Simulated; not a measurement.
# Pt20Sr4, PBE: a self-consistent calculation at fixed positions

Program: an electronic-structure code (development build), plane waves with its own PAW datasets. The cell is disordered. It was generated, and needn't be a real material.

## Input

Lengths are in Å, energies in eV and positions fractional. Keys for the starting density, mixing and convergence are left out.

```yaml
crystal:
  lattice:
    - [8.450112, -1.348713, 1.277498]
    - [-0.586395, 7.795523, 0.580371]
    - [-0.156879, 0.297288, 7.468543]
  atoms:
    - { symbol: Pt, position: [0.091807, 0.455417, 0.232356] }
    - { symbol: Pt, position: [0.817857, 0.944054, 0.932859] }
    - { symbol: Pt, position: [0.527578, 0.371572, 0.430979] }
    - { symbol: Pt, position: [0.036533, 0.061063, 0.131637] }
    - { symbol: Pt, position: [0.336251, 0.99675, 0.458029] }
    - { symbol: Pt, position: [0.141676, 0.901088, 0.764207] }
    - { symbol: Pt, position: [0.889928, 0.670113, 0.696835] }
    - { symbol: Pt, position: [0.474984, 0.788136, 0.252055] }
    - { symbol: Pt, position: [0.127954, 0.708584, 0.432087] }
    - { symbol: Pt, position: [0.390606, 0.473437, 0.155641] }
    - { symbol: Pt, position: [0.214146, 0.273509, 0.470228] }
    - { symbol: Pt, position: [0.399193, 0.627925, 0.589001] }
    - { symbol: Pt, position: [0.642187, 0.375741, 0.740395] }
    - { symbol: Pt, position: [0.912245, 0.384239, 0.541467] }
    - { symbol: Pt, position: [0.272328, 0.900282, 0.062006] }
    - { symbol: Pt, position: [0.000817, 0.976178, 0.485393] }
    - { symbol: Pt, position: [0.78838, 0.76351, 0.341343] }
    - { symbol: Pt, position: [0.696406, 0.551155, 0.108309] }
    - { symbol: Pt, position: [0.989974, 0.711188, 0.06807] }
    - { symbol: Pt, position: [0.488536, 0.789935, 0.860297] }
    - { symbol: Sr, position: [0.289928, 0.290272, 0.846559] }
    - { symbol: Sr, position: [0.679885, 0.057202, 0.499611] }
    - { symbol: Sr, position: [0.54537, 0.173648, 0.11461] }
    - { symbol: Sr, position: [0.92086, 0.350244, 0.933963] }
kpoints:
  mp_grid: { grid: [2, 3, 3], shift: [0.0, 0.5, 0.5] }
magnetization:
  spin_polarized: false
scf:
  occupations: { method: fermi_dirac, width: 0.0707 }
  lower_state_search: "off"
hamiltonian:
  pseudopotentials: { kind: paw }
  xc: pbe
basis:
  ecutwfc: 420
```

## Result

- Free energy: -264633.8834 eV per cell, -11026.4118 eV per atom (its zero depends on the PAW datasets)
- Energy extrapolated to zero smearing: -264633.6563 eV per cell
- Valence electrons: 400
- k-points at the start of the run: 10
- Spin: not polarised

Electrons near each atom are the smooth valence density's integral over a sphere (radii in Å: Pt 1.40, Sr 1.40). The spheres may overlap, only waves up to 11 Å⁻¹ are summed, and the values aren't ionic charges.

| Atom | Electrons |
|---|---|
| Pt 1 | 17.11 |
| Pt 2 | 16.77 |
| Pt 3 | 17.00 |
| Pt 4 | 16.96 |
| Pt 5 | 17.03 |
| Pt 6 | 17.02 |
| Pt 7 | 16.96 |
| Pt 8 | 16.98 |
| Pt 9 | 16.98 |
| Pt 10 | 17.11 |
| Pt 11 | 17.00 |
| Pt 12 | 16.82 |
| Pt 13 | 16.98 |
| Pt 14 | 17.00 |
| Pt 15 | 17.09 |
| Pt 16 | 17.13 |
| Pt 17 | 16.89 |
| Pt 18 | 17.04 |
| Pt 19 | 17.16 |
| Pt 20 | 16.75 |
| Sr 21 | 8.20 |
| Sr 22 | 8.17 |
| Sr 23 | 8.29 |
| Sr 24 | 8.26 |

Long-wave Fourier components of the smooth valence density, as its integral over the cell times exp(-iG·r), in electrons:

| h k l | d, Å | Re | Im |
|---|---|---|---|
| 1 0 0 | 8.349 | 17.9 | -19.8 |
| 0 1 0 | 7.570 | -8.72 | 49.6 |
| 0 0 1 | 7.342 | -21.0 | -32.7 |
| 1 -1 0 | 6.404 | 25.9 | -35.4 |
| 1 0 1 | 5.977 | -22.3 | 20.2 |
| 0 1 1 | 5.702 | 16.7 | 28.3 |
| 1 0 -1 | 5.143 | 18.3 | 14.6 |
| 1 1 0 | 5.050 | 22.1 | -13.5 |
| 0 1 -1 | 4.924 | 6.26 | 11.4 |
| 1 -1 -1 | 4.846 | -12.5 | 16.9 |
| 1 -1 1 | 4.807 | 22.0 | -8.12 |
| 1 1 1 | 4.583 | 11.1 | 11.9 |
| 2 0 0 | 4.175 | 29.3 | 14.5 |
| 2 -1 0 | 4.082 | 14.8 | -11.7 |

This state isn't known to be the ground state.
